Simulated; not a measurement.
# Ge2Ru2Th, PBE: a self-consistent calculation at fixed positions

Program: an electronic-structure code (development build), plane waves with its own PAW datasets. The cell is a known structure type with other elements put in, then strained and with its atoms displaced. It was generated, and needn't be a real material.

## Input

Lengths are in Å, energies in eV and positions fractional. Keys for the starting density, mixing and convergence are left out.

```yaml
crystal:
  lattice:
    - [-0.047409, 4.444164, 0.092291]
    - [4.416629, -0.047409, -0.014685]
    - [2.201665, 2.091187, -5.091602]
  atoms:
    - { symbol: Ge, position: [0.38436, 0.384778, 0.259556] }
    - { symbol: Ge, position: [0.64286, 0.654252, 0.743181] }
    - { symbol: Ru, position: [0.754892, 0.242968, 0.481945] }
    - { symbol: Ru, position: [0.266558, 0.768136, 0.483658] }
    - { symbol: Th, position: [0.988536, 0.994483, 0.006565] }
kpoints:
  mp_grid: { grid: [4, 5, 4], shift: [0.5, 0.0, 0.0] }
magnetization:
  spin_polarized: false
scf:
  occupations: { method: fermi_dirac }
  lower_state_search: "off"
hamiltonian:
  pseudopotentials: { kind: paw }
  xc: pbe
basis:
  ecutwfc: 420
```

## Result

- Free energy: -33583.8044 eV per cell, -6716.7609 eV per atom (its zero depends on the PAW datasets)
- Energy extrapolated to zero smearing: -33583.7572 eV per cell
- Valence electrons: 72
- k-points at the start of the run: 40
- Spin: not polarised

Electrons near each atom are the smooth valence density's integral over a sphere (radii in Å: Ge 1.40, Ru 1.40, Th 1.40). The spheres may overlap, only waves up to 11 Å⁻¹ are summed, and the values aren't ionic charges.

| Atom | Electrons |
|---|---|
| Ge 1 | 13.33 |
| Ge 2 | 13.17 |
| Ru 3 | 15.16 |
| Ru 4 | 15.14 |
| Th 5 | 8.41 |

Long-wave Fourier components of the smooth valence density, as the integral over the cell of the density times exp(-iG·r), in electrons:

| h k l | d, Å | Re | Im |
|---|---|---|---|
| 0 0 1 | 5.127 | -20.0 | -3.22 |
| 1 0 0 | 4.138 | -10.1 | 1.86 |
| 0 1 1 | 4.065 | -11.7 | 1.90 |
| 0 1 0 | 4.047 | -6.66 | 1.97 |
| 1 0 1 | 4.014 | -8.21 | 1.67 |
| 1 -1 0 | 3.165 | 3.77 | 1.57 |
| 1 1 1 | 3.099 | 3.40 | -4.11 |
| 1 0 -1 | 2.765 | 17.6 | -0.81 |
| 1 -1 -1 | 2.735 | 20.2 | -2.26 |
| 0 1 2 | 2.711 | 17.8 | -1.72 |
| 0 1 -1 | 2.695 | 15.7 | -1.18 |
| 1 1 0 | 2.681 | 18.4 | -1.09 |
| 1 0 2 | 2.656 | 15.5 | -1.55 |
| 1 -1 1 | 2.653 | 18.2 | 1.23 |

This state isn't known to be the ground state.
